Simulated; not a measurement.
# Co2DySi2, r2SCAN: a self-consistent calculation at fixed positions

Program: an electronic-structure code (development build), plane waves with its own PAW datasets. The cell is a known structure type with other elements put in, then strained and with its atoms displaced. It was generated, and needn't be a real material.

## Input

Lengths are in Å, energies in eV and positions fractional. Keys for the starting density, mixing and convergence are left out.

```yaml
crystal:
  lattice:
    - [-0.025537, 4.195118, -0.010201]
    - [4.15112, -0.025537, 0.008027]
    - [2.053547, 2.096538, -4.848093]
  atoms:
    - { symbol: Co, position: [0.72718, 0.263093, 0.443378] }
    - { symbol: Co, position: [0.233949, 0.717273, 0.509584] }
    - { symbol: Dy, position: [0.995176, 0.002213, 0.044223] }
    - { symbol: Si, position: [0.380628, 0.376559, 0.207656] }
    - { symbol: Si, position: [0.574206, 0.618717, 0.775672] }
kpoints:
  mp_grid: { grid: [5, 5, 4], shift: [0.0, 0.5, 0.5] }
magnetization:
  spin_polarized: false
scf:
  occupations: { method: fermi_dirac }
  lower_state_search: standard
hamiltonian:
  pseudopotentials: { kind: paw }
  xc: r2scan
basis:
  ecutwfc: 500
```

## Result

- Free energy: -22155.6997 eV per cell, -4431.1399 eV per atom (its zero depends on the PAW datasets)
- Energy extrapolated to zero smearing: -22155.5214 eV per cell
- Valence electrons: 62
- k-points at the start of the run: 50
- Spin: not polarised

Electrons near each atom are the smooth valence density's integral over a sphere (radii in Å: Co 1.39, Dy 1.40, Si 1.40). The spheres may overlap, only waves up to 11 Å⁻¹ are summed, and the values aren't ionic charges.

| Atom | Electrons |
|---|---|
| Co 1 | 16.68 |
| Co 2 | 16.59 |
| Dy 3 | 17.84 |
| Si 4 | 3.85 |
| Si 5 | 3.63 |

Long-wave Fourier components of the smooth valence density, as its integral over the cell times exp(-iG·r), in electrons:

| h k l | d, Å | Re | Im |
|---|---|---|---|
| 0 0 1 | 4.847 | -12.4 | -8.78 |
| 1 0 1 | 3.857 | 17.8 | -2.45 |
| 1 0 0 | 3.843 | 11.0 | -0.09 |
| 0 1 0 | 3.821 | 7.87 | -0.53 |
| 0 1 1 | 3.811 | 9.13 | -4.81 |
| 1 -1 0 | 2.969 | -10.2 | -0.67 |
| 1 1 1 | 2.933 | -9.59 | -10.9 |
| 1 0 2 | 2.566 | 1.19 | -9.47 |
| 0 1 -1 | 2.554 | 19.2 | 2.16 |
| 1 0 -1 | 2.554 | 6.65 | 3.49 |
| 0 1 2 | 2.545 | 15.5 | -3.74 |
| 1 -1 1 | 2.538 | 31.7 | 1.87 |
| 1 -1 -1 | 2.525 | 33.6 | 1.50 |
| 1 1 2 | 2.510 | 28.9 | 4.50 |

This state isn't known to be the ground state.
